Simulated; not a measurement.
# Ni2B2, PBE0: a self-consistent calculation at fixed positions

Program: an electronic-structure code (development build), plane waves with its own PAW datasets. The cell is a known structure type with other elements put in, then strained and with its atoms displaced. It was generated, and needn't be a real material.

## Input

Lengths are in Å, energies in eV and positions fractional. Keys for the starting density, mixing and convergence are left out.

```yaml
crystal:
  lattice:
    - [1.432063, 2.587354, -0.029831]
    - [-1.378837, 2.556624, -0.045542]
    - [0.022879, -0.063373, 4.153899]
  atoms:
    - { symbol: Ni, position: [0.98936, 0.040221, 0.987153] }
    - { symbol: Ni, position: [0.002593, 0.965699, 0.534926] }
    - { symbol: B, position: [0.391201, 0.246113, 0.205779] }
    - { symbol: B, position: [0.731477, 0.623811, 0.770529] }
kpoints:
  mp_grid: { grid: [5, 5, 3], shift: [0, 0, 0] }
magnetization:
  spin_polarized: false
scf:
  occupations: { method: fermi_dirac }
hamiltonian:
  pseudopotentials: { kind: paw }
  xc: pbe0
basis:
  ecutwfc: 420
```

## Result

The hybrid ran on the mesh above. Its free energy and density were then corrected to a 7×7×4 mesh, by adding the change that a PBE run showed between the two meshes.

- Free energy: -11983.5794 eV per cell, -2995.8948 eV per atom (its zero depends on the PAW datasets)
- Valence electrons: 42
- k-points at the start of the run: 38
- Spin: not polarised

Electrons near each atom are the smooth valence density's integral over a sphere (radii in Å: Ni 1.38, B 1.15). The spheres may overlap, only waves up to 11 Å⁻¹ are summed, and the values aren't ionic charges.

| Atom | Electrons |
|---|---|
| Ni 1 | 20.12 |
| Ni 2 | 19.42 |
| B 3 | 3.34 |
| B 4 | 3.81 |

Long-wave Fourier components of the smooth valence density, as the integral over the cell of the density times exp(-iG·r), in electrons:

| h k l | d, Å | Re | Im |
|---|---|---|---|
| 0 0 1 | 4.152 | 1.11 | 4.70 |
| 1 1 0 | 2.571 | 23.4 | 0.08 |
| 1 0 0 | 2.489 | 23.8 | 1.09 |
| 0 1 0 | 2.444 | 23.0 | -0.77 |
| 1 1 -1 | 2.216 | -0.64 | -7.57 |
| 1 1 1 | 2.157 | 0.69 | -0.90 |
| 1 0 -1 | 2.139 | 1.07 | -2.83 |
| 1 0 1 | 2.131 | -0.92 | 4.59 |
| 0 1 -1 | 2.129 | 1.35 | -7.93 |
| 0 1 1 | 2.084 | -1.15 | -2.41 |
| 0 0 2 | 2.076 | 19.3 | -3.05 |
| 1 1 -2 | 1.639 | 15.1 | 2.20 |
| 0 1 -2 | 1.602 | 14.6 | 1.85 |
| 1 0 -2 | 1.598 | 16.1 | 2.50 |

This state isn't known to be the ground state. Spin polarisation was switched off, and a magnetic state may lie much lower.
